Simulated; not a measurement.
# InRuHo3, r2SCAN: a self-consistent calculation at fixed positions

Program: an electronic-structure code (development build), plane waves with its own PAW datasets. The cell is disordered. It was generated, and needn't be a real material.

## Input

Lengths are in Å, energies in eV and positions fractional. Keys for the starting density, mixing and convergence are left out.

```yaml
crystal:
  lattice:
    - [4.799899, 0.776403, -0.159064]
    - [0.778301, 5.67326, -0.20177]
    - [0.277926, -0.015708, 4.73841]
  atoms:
    - { symbol: In, position: [0.880559, 0.410436, 0.757916] }
    - { symbol: Ru, position: [0.491862, 0.180688, 0.840517] }
    - { symbol: Ho, position: [0.336687, 0.752982, 0.85843] }
    - { symbol: Ho, position: [0.304375, 0.447279, 0.355308] }
    - { symbol: Ho, position: [0.922931, 0.117203, 0.25341] }
kpoints:
  mp_grid: { grid: [4, 4, 4], shift: [0.5, 0.0, 0.5] }
magnetization:
  spin_polarized: false
scf:
  occupations: { method: fermi_dirac, width: 0.0292 }
  lower_state_search: standard
hamiltonian:
  pseudopotentials: { kind: paw }
  xc: r2scan
basis:
  ecutwfc: 500
```

## Result

- Free energy: -45484.3780 eV per cell, -9096.8756 eV per atom (its zero depends on the PAW datasets)
- Energy extrapolated to zero smearing: -45484.3076 eV per cell
- Valence electrons: 92
- k-points at the start of the run: 32
- Spin: not polarised

Electrons near each atom are the smooth valence density's integral over a sphere (radii in Å: In 1.40, Ru 1.40, Ho 1.40). The spheres may overlap, only waves up to 11 Å⁻¹ are summed, and the values aren't ionic charges.

| Atom | Electrons |
|---|---|
| In 1 | 11.80 |
| Ru 2 | 15.20 |
| Ho 3 | 19.09 |
| Ho 4 | 19.19 |
| Ho 5 | 19.08 |

Long-wave Fourier components of the smooth valence density, as its integral over the cell times exp(-iG·r), in electrons:

| h k l | d, Å | Re | Im |
|---|---|---|---|
| 0 1 0 | 5.474 | -6.75 | -18.2 |
| 0 0 1 | 4.742 | 7.41 | 3.86 |
| 1 0 0 | 4.648 | -5.02 | -16.4 |
| 1 1 0 | 4.206 | 21.5 | 5.10 |
| 0 1 -1 | 3.656 | 23.6 | 10.2 |
| 0 1 1 | 3.516 | -1.62 | 3.81 |
| 1 0 1 | 3.379 | -7.12 | -17.4 |
| 1 0 -1 | 3.263 | -7.73 | 17.8 |
| 1 1 1 | 3.149 | 17.8 | -19.1 |
| 1 1 -1 | 3.144 | -8.83 | 1.71 |
| 1 -1 0 | 3.119 | -10.0 | 20.1 |
| 0 2 0 | 2.737 | -4.16 | -4.83 |
| 1 2 0 | 2.736 | 21.2 | 1.39 |
| 1 -1 1 | 2.663 | 8.79 | -34.6 |

This state isn't known to be the ground state.
